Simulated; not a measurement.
# CaMg2As2, PBE: a self-consistent calculation at fixed positions

Program: an electronic-structure code (development build), plane waves with its own PAW datasets. The cell is strained, with displaced atoms. It was generated, and needn't be a real material.

## Input

Lengths are in Å, energies in eV and positions fractional. Keys for the starting density, mixing and convergence are left out.

```yaml
crystal:
  lattice:
    - [2.311568, 3.8456, -0.000748]
    - [-2.212437, 3.788366, -0.036172]
    - [0.058196, -0.035018, 7.337676]
  atoms:
    - { symbol: Ca, position: [0.974696, 0.028794, 0.011871] }
    - { symbol: Mg, position: [0.348208, 0.336932, 0.639223] }
    - { symbol: Mg, position: [0.598303, 0.711386, 0.417222] }
    - { symbol: As, position: [0.325398, 0.395091, 0.259946] }
    - { symbol: As, position: [0.677185, 0.787458, 0.710955] }
kpoints:
  mp_grid: { grid: [5, 5, 3], shift: [0.5, 0.5, 0.5] }
magnetization:
  spin_polarized: false
scf:
  occupations: { method: fermi_dirac }
  lower_state_search: "off"
hamiltonian:
  pseudopotentials: { kind: paw }
  xc: pbe
basis:
  ecutwfc: 420
```

## Result

- Free energy: -15379.5217 eV per cell, -3075.9043 eV per atom (its zero depends on the PAW datasets)
- Energy extrapolated to zero smearing: -15379.5215 eV per cell
- Valence electrons: 60
- k-points at the start of the run: 38
- Spin: not polarised

Electrons near each atom are the smooth valence density's integral over a sphere (radii in Å: Ca 1.40, Mg 1.40, As 1.40). The spheres may overlap, only waves up to 11 Å⁻¹ are summed, and the values aren't ionic charges.

| Atom | Electrons |
|---|---|
| Ca 1 | 8.33 |
| Mg 2 | 9.17 |
| Mg 3 | 9.21 |
| As 4 | 14.11 |
| As 5 | 14.38 |

Long-wave Fourier components of the smooth valence density, as the integral over the cell of the density times exp(-iG·r), in electrons:

| h k l | d, Å | Re | Im |
|---|---|---|---|
| 0 0 1 | 7.337 | -9.46 | 1.37 |
| 1 0 0 | 3.935 | -15.0 | -0.64 |
| 0 1 0 | 3.847 | -5.82 | 4.00 |
| 1 1 0 | 3.816 | -12.8 | 8.69 |
| 0 0 2 | 3.668 | -12.5 | -5.91 |
| 1 0 1 | 3.481 | 3.14 | -1.17 |
| 1 0 -1 | 3.455 | 28.3 | -0.18 |
| 0 1 -1 | 3.434 | 18.8 | -14.2 |
| 1 1 -1 | 3.399 | 8.72 | 11.2 |
| 0 1 1 | 3.382 | 1.28 | 3.15 |
| 1 1 1 | 3.372 | 17.4 | -8.35 |
| 1 0 2 | 2.695 | 7.08 | 4.39 |
| 0 1 -2 | 2.680 | 16.4 | 1.76 |
| 1 0 -2 | 2.672 | 14.3 | 4.75 |

This state isn't known to be the ground state.
